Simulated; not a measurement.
# KH3, revPBE0: a self-consistent calculation at fixed positions

Program: an electronic-structure code (development build), plane waves with its own PAW datasets. The system is an isolated atom, molecule or cluster in a periodic box.

## Input

Lengths are in Å, energies in eV and positions fractional. Keys for the starting density, mixing and convergence are left out.

```yaml
crystal:
  lattice:
    - [12.415736, 0.0, 0.0]
    - [0.0, 13.315152, 0.0]
    - [0.0, 0.0, 12.882764]
  atoms:
    - { symbol: K, position: [0.430193117, 0.446386126, 0.568941837] }
    - { symbol: H, position: [0.452813118, 0.622810129, 0.592057389] }
    - { symbol: H, position: [0.595485897, 0.377189871, 0.610150394] }
    - { symbol: H, position: [0.404514103, 0.42614357, 0.389849606] }
kpoints:
  mp_grid: { grid: [1, 1, 1], shift: [0, 0, 0] }
magnetization:
  spin_polarized: false
scf:
  occupations: { method: fermi_dirac }
hamiltonian:
  pseudopotentials: { kind: paw }
  xc: revpbe0
basis:
  ecutwfc: 420
```

## Result

- Free energy: -1581.7290 eV per cell, -395.4323 eV per atom (its zero depends on the PAW datasets)
- Valence electrons: 12
- k-points at the start of the run: 1
- Spin: not polarised

Electrons near each atom are the smooth valence density's integral over a sphere (radii in Å: K 1.40, H 0.66). The spheres may overlap, only waves up to 11 Å⁻¹ are summed, and the values aren't ionic charges.

| Atom | Electrons |
|---|---|
| K 1 | 7.85 |
| H 2 | 0.50 |
| H 3 | 0.49 |
| H 4 | 0.50 |

Long-wave Fourier components of the smooth valence density, as its integral over the cell times exp(-iG·r), in electrons:

| h k l | d, Å | Re | Im |
|---|---|---|---|
| 0 1 0 | 13.315 | -10.4 | -3.18 |
| 0 0 1 | 12.883 | -10.1 | 4.00 |
| 1 0 0 | 12.416 | -10.4 | -3.75 |
| 0 1 1 | 9.259 | 9.61 | -0.72 |
| 0 1 -1 | 9.259 | 8.02 | 6.09 |
| 1 1 0 | 9.081 | 8.28 | 6.14 |
| 1 -1 0 | 9.081 | 9.69 | 0.82 |
| 1 0 1 | 8.940 | 9.52 | -0.27 |
| 1 0 -1 | 8.940 | 8.04 | 6.84 |
| 1 1 1 | 7.422 | -8.42 | -2.13 |
| 1 1 -1 | 7.422 | -5.55 | -8.46 |
| 1 -1 1 | 7.422 | -8.40 | 2.11 |
| 1 -1 -1 | 7.422 | -8.24 | -3.69 |
| 0 2 0 | 6.658 | 6.52 | 5.48 |

A later search on this cell and these settings reached a state 22 meV per atom lower, so the state above isn't the ground state.
